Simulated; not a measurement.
# In4Ni2S8, a composed functional: a self-consistent calculation at fixed positions

Program: an electronic-structure code (development build), plane waves with its own PAW datasets. The cell matches entry 1538642 of the Crystallography Open Database, at 0.988 times its volume per atom.

## Input

Lengths are in Å, energies in eV and positions fractional. Keys for the starting density, mixing and convergence are left out.

```yaml
crystal:
  lattice:
    - [0.0, 5.238489, 5.238489]
    - [5.238489, 0.0, 5.238489]
    - [5.238489, 5.238489, 0.0]
  atoms:
    - { symbol: In, position: [0.625, 0.625, 0.625] }
    - { symbol: In, position: [0.125, 0.625, 0.625] }
    - { symbol: In, position: [0.625, 0.625, 0.125] }
    - { symbol: In, position: [0.625, 0.125, 0.625] }
    - { symbol: Ni, position: [0.0, 0.0, 0.0] }
    - { symbol: Ni, position: [0.25, 0.25, 0.25] }
    - { symbol: S, position: [0.384, 0.384, 0.384] }
    - { symbol: S, position: [0.402, 0.866, 0.866] }
    - { symbol: S, position: [0.384, 0.384, 0.848] }
    - { symbol: S, position: [0.866, 0.402, 0.866] }
    - { symbol: S, position: [0.848, 0.384, 0.384] }
    - { symbol: S, position: [0.866, 0.866, 0.866] }
    - { symbol: S, position: [0.384, 0.848, 0.384] }
    - { symbol: S, position: [0.866, 0.866, 0.402] }
kpoints:
  mp_grid: { grid: [3, 3, 3], shift: [0.0, 0.0, 0.0] }
magnetization:
  spin_polarized: false
scf:
  occupations: { method: fermi_dirac, width: 0.0169 }
  lower_state_search: "off"
hamiltonian:
  pseudopotentials: { kind: paw }
  xc: { exchange: r2scan, correlation: pbe }
basis:
  ecutwfc: 500
```

## Result

- Free energy: -41389.3202 eV per cell, -2956.3800 eV per atom (its zero depends on the PAW datasets)
- Energy extrapolated to zero smearing: -41389.3101 eV per cell
- Valence electrons: 136
- k-points at the start of the run: 4
- Spin: not polarised

Electrons near each atom are the smooth valence density's integral over a sphere (radii in Å: In 1.40, Ni 1.38, S 1.32). The spheres may overlap, only waves up to 11 Å⁻¹ are summed, and the values aren't ionic charges.

| Atom | Electrons |
|---|---|
| In 1 | 11.56 |
| In 2 | 11.56 |
| In 3 | 11.56 |
| In 4 | 11.56 |
| Ni 5 | 17.17 |
| Ni 6 | 17.17 |
| S 7 | 5.46 |
| S 8 | 5.46 |
| S 9 | 5.46 |
| S 10 | 5.46 |
| S 11 | 5.46 |
| S 12 | 5.46 |
| S 13 | 5.46 |
| S 14 | 5.46 |

Long-wave Fourier components of the smooth valence density, as its integral over the cell times exp(-iG·r), in electrons:

| h k l | d, Å | Re | Im |
|---|---|---|---|
| 0 0 1 | 6.049 | -1.33 | 1.33 |
| 0 1 0 | 6.049 | -1.33 | 1.33 |
| 1 0 0 | 6.049 | -1.33 | 1.33 |
| 1 1 1 | 6.049 | -1.33 | -1.33 |
| 0 1 -1 | 3.704 | 29.7 | 0.00 |
| 1 0 -1 | 3.704 | 29.7 | 0.00 |
| 1 1 2 | 3.704 | 29.7 | 0.00 |
| 1 2 1 | 3.704 | 29.7 | 0.00 |
| 1 -1 0 | 3.704 | 29.7 | 0.00 |
| 2 1 1 | 3.704 | 29.7 | 0.00 |
| 0 1 2 | 3.159 | 24.5 | 24.5 |
| 0 2 1 | 3.159 | 24.5 | 24.5 |
| 1 0 2 | 3.159 | 24.5 | 24.5 |
| 1 1 -1 | 3.159 | 24.5 | -24.5 |

This state isn't known to be the ground state.
